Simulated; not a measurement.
# CeAu2In, PBE: a self-consistent calculation at fixed positions

Program: an electronic-structure code (development build), plane waves with its own PAW datasets. The cell matches entry 1510379 of the Crystallography Open Database, at 1.028 times its volume per atom.

## Input

Lengths are in Å, energies in eV and positions fractional. Keys for the starting density, mixing and convergence are left out.

```yaml
crystal:
  lattice:
    - [0.0, 3.578022, 3.578022]
    - [3.578022, 0.0, 3.578022]
    - [3.578022, 3.578022, 0.0]
  atoms:
    - { symbol: Ce, position: [0.0, 0.0, 0.0] }
    - { symbol: Au, position: [0.25, 0.25, 0.25] }
    - { symbol: Au, position: [0.75, 0.75, 0.75] }
    - { symbol: In, position: [0.5, 0.5, 0.5] }
kpoints:
  mp_grid: { grid: [4, 4, 4], shift: [0.0, 0.0, 0.0] }
magnetization:
  spin_polarized: false
scf:
  occupations: { method: fermi_dirac }
  lower_state_search: "off"
hamiltonian:
  pseudopotentials: { kind: paw }
  xc: pbe
basis:
  ecutwfc: 420
```

## Result

- Free energy: -38474.6734 eV per cell, -9618.6683 eV per atom (its zero depends on the PAW datasets)
- Energy extrapolated to zero smearing: -38474.5633 eV per cell
- Valence electrons: 63
- k-points at the start of the run: 8
- Spin: not polarised

Electrons near each atom are the smooth valence density's integral over a sphere (radii in Å: Ce 1.40, Au 1.40, In 1.40). The spheres may overlap, only waves up to 11 Å⁻¹ are summed, and the values aren't ionic charges.

| Atom | Electrons |
|---|---|
| Ce 1 | 9.32 |
| Au 2 | 17.85 |
| Au 3 | 17.85 |
| In 4 | 11.41 |

Long-wave Fourier components of the smooth valence density, as its integral over the cell times exp(-iG·r), in electrons:

| h k l | d, Å | Re | Im |
|---|---|---|---|
| 0 0 1 | 4.131 | -2.54 | 0.00 |
| 0 1 0 | 4.131 | -2.54 | 0.00 |
| 1 0 0 | 4.131 | -2.54 | 0.00 |
| 1 1 1 | 4.131 | -2.54 | 0.00 |
| 0 1 1 | 3.578 | -12.3 | 0.00 |
| 1 0 1 | 3.578 | -12.3 | 0.00 |
| 1 1 0 | 3.578 | -12.3 | 0.00 |
| 0 1 -1 | 2.530 | 29.2 | 0.00 |
| 1 0 -1 | 2.530 | 29.2 | 0.00 |
| 1 1 2 | 2.530 | 29.2 | 0.00 |
| 1 2 1 | 2.530 | 29.2 | 0.00 |
| 1 -1 0 | 2.530 | 29.2 | 0.00 |
| 2 1 1 | 2.530 | 29.2 | 0.00 |
| 0 1 2 | 2.158 | -3.21 | 0.00 |

This state isn't known to be the ground state.
